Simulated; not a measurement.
# Au4Ba2Cd8, PBE: a self-consistent calculation at fixed positions

Program: an electronic-structure code (development build), plane waves with its own PAW datasets. The cell is a known structure type with other elements put in, then strained and with its atoms displaced. It was generated, and needn't be a real material.

## Input

Lengths are in Å, energies in eV and positions fractional. Keys for the starting density, mixing and convergence are left out.

```yaml
crystal:
  lattice:
    - [8.58348, -0.002735, 0.053846]
    - [-0.002735, 8.50952, 0.008604]
    - [0.028701, 0.004586, 4.540311]
  atoms:
    - { symbol: Au, position: [0.290122, 0.300075, 0.927843] }
    - { symbol: Au, position: [0.219193, 0.784133, 0.454847] }
    - { symbol: Au, position: [0.722265, 0.709627, 0.034273] }
    - { symbol: Au, position: [0.778257, 0.224243, 0.558206] }
    - { symbol: Ba, position: [0.000421, 0.038686, 0.058243] }
    - { symbol: Ba, position: [0.520754, 0.509148, 0.437229] }
    - { symbol: Cd, position: [0.856937, 0.403511, 0.927649] }
    - { symbol: Cd, position: [0.096819, 0.337119, 0.490706] }
    - { symbol: Cd, position: [0.10107, 0.577958, 0.001019] }
    - { symbol: Cd, position: [0.937844, 0.663197, 0.485989] }
    - { symbol: Cd, position: [0.36069, 0.109514, 0.499844] }
    - { symbol: Cd, position: [0.577101, 0.150667, 0.033557] }
    - { symbol: Cd, position: [0.658353, 0.874574, 0.492307] }
    - { symbol: Cd, position: [0.376732, 0.858693, 0.956731] }
kpoints:
  mp_grid: { grid: [2, 2, 4], shift: [0.0, 0.0, 0.5] }
magnetization:
  spin_polarized: false
scf:
  occupations: { method: fermi_dirac }
  lower_state_search: "off"
hamiltonian:
  pseudopotentials: { kind: paw }
  xc: pbe
basis:
  ecutwfc: 420
```

## Result

- Free energy: -130535.0641 eV per cell, -9323.9331 eV per atom (its zero depends on the PAW datasets)
- Energy extrapolated to zero smearing: -130534.9828 eV per cell
- Valence electrons: 256
- k-points at the start of the run: 8
- Spin: not polarised

Electrons near each atom are the smooth valence density's integral over a sphere (radii in Å: Au 1.40, Ba 1.40, Cd 1.40). The spheres may overlap, only waves up to 11 Å⁻¹ are summed, and the values aren't ionic charges.

| Atom | Electrons |
|---|---|
| Au 1 | 17.93 |
| Au 2 | 17.90 |
| Au 3 | 17.91 |
| Au 4 | 17.97 |
| Ba 5 | 7.38 |
| Ba 6 | 7.39 |
| Cd 7 | 19.03 |
| Cd 8 | 18.85 |
| Cd 9 | 18.86 |
| Cd 10 | 18.89 |
| Cd 11 | 18.82 |
| Cd 12 | 18.77 |
| Cd 13 | 18.79 |
| Cd 14 | 18.77 |

Long-wave Fourier components of the smooth valence density, as its integral over the cell times exp(-iG·r), in electrons:

| h k l | d, Å | Re | Im |
|---|---|---|---|
| 1 0 0 | 8.583 | 6.43 | -1.67 |
| 0 1 0 | 8.509 | -4.52 | -2.56 |
| 1 -1 0 | 6.045 | -50.0 | -8.88 |
| 1 1 0 | 6.041 | -57.2 | 0.19 |
| 0 0 1 | 4.540 | -2.77 | 5.09 |
| 2 0 0 | 4.292 | -25.4 | 0.66 |
| 0 2 0 | 4.255 | -47.7 | 2.28 |
| 1 0 1 | 4.034 | -12.8 | 2.95 |
| 0 1 1 | 4.009 | -0.42 | -8.10 |
| 0 1 -1 | 4.002 | -33.7 | 2.34 |
| 1 0 -1 | 3.992 | -12.9 | -0.50 |
| 2 -1 0 | 3.833 | -21.0 | 8.96 |
| 2 1 0 | 3.831 | 3.73 | 4.32 |
| 1 -2 0 | 3.813 | -9.58 | -1.47 |

This state isn't known to be the ground state.
